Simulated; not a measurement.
# InPrAg2, a composed functional: a self-consistent calculation at fixed positions

Program: an electronic-structure code (development build), plane waves with its own PAW datasets. The cell matches entry 1509648 of the Crystallography Open Database, at 0.974 times its volume per atom.

## Input

Lengths are in Å, energies in eV and positions fractional. Keys for the starting density, mixing and convergence are left out.

```yaml
crystal:
  lattice:
    - [0.0, 3.506183, 3.506183]
    - [3.506183, 0.0, 3.506183]
    - [3.506183, 3.506183, 0.0]
  atoms:
    - { symbol: In, position: [0.0, 0.0, 0.0], spin: 0.0 }
    - { symbol: Pr, position: [0.5, 0.5, 0.5], spin: 2.0 }
    - { symbol: Ag, position: [0.25, 0.25, 0.25], spin: 0.0 }
    - { symbol: Ag, position: [0.75, 0.75, 0.75], spin: 0.0 }
kpoints:
  mp_grid: { grid: [3, 3, 3], shift: [0, 0, 0] }
magnetization:
  spin_polarized: true
scf:
  occupations: { method: fermi_dirac }
hamiltonian:
  pseudopotentials: { kind: paw }
  xc:
    exchange: hjs_pbesol
    correlation: pbesol
    exx: { coeff: 0.339, omega: 0.252 }
basis:
  ecutwfc: 420
```

## Result

The hybrid ran on the mesh above. Its free energy and density were then corrected to a 5×5×5 mesh, by adding the change that a PBEsol run showed between the two meshes.

- Free energy: -27541.9847 eV per cell, -6885.4962 eV per atom (its zero depends on the PAW datasets)
- Valence electrons: 64
- Spin: collinear
- Total spin moment of the cell: about 2.2 μB

Electrons near each atom are the smooth valence density's integral over a sphere (radii in Å: In 1.40, Pr 1.40, Ag 1.40). The spheres may overlap, only waves up to 11 Å⁻¹ are summed, and the values aren't ionic charges. The spin moments are the program's own, from other spheres that don't overlap.

| Atom | Electrons | Spin moment, μB |
|---|---|---|
| In 1 | 11.48 | 0.02 |
| Pr 2 | 10.39 | 2.06 |
| Ag 3 | 18.17 | 0.03 |
| Ag 4 | 18.17 | 0.03 |

Long-wave Fourier components of the smooth valence density, as its integral over the cell times exp(-iG·r), in electrons:

| h k l | d, Å | Re | Im |
|---|---|---|---|
| 0 0 1 | 4.049 | 1.62 | 0.00 |
| 0 1 0 | 4.049 | 1.62 | 0.00 |
| 1 0 0 | 4.049 | 1.62 | 0.00 |
| 1 1 1 | 4.049 | 1.62 | 0.00 |
| 0 1 1 | 3.506 | -12.7 | 0.00 |
| 1 0 1 | 3.506 | -12.7 | 0.00 |
| 1 1 0 | 3.506 | -12.7 | 0.00 |
| 0 1 -1 | 2.479 | 31.7 | 0.00 |
| 1 0 -1 | 2.479 | 31.7 | 0.00 |
| 1 1 2 | 2.479 | 31.7 | 0.00 |
| 1 2 1 | 2.479 | 31.7 | 0.00 |
| 1 -1 0 | 2.479 | 31.7 | 0.00 |
| 2 1 1 | 2.479 | 31.7 | 0.00 |
| 1 1 -1 | 2.114 | 2.28 | 0.00 |

This state isn't known to be the ground state. An open f shell has many self-consistent states, and a run often ends in a higher one.
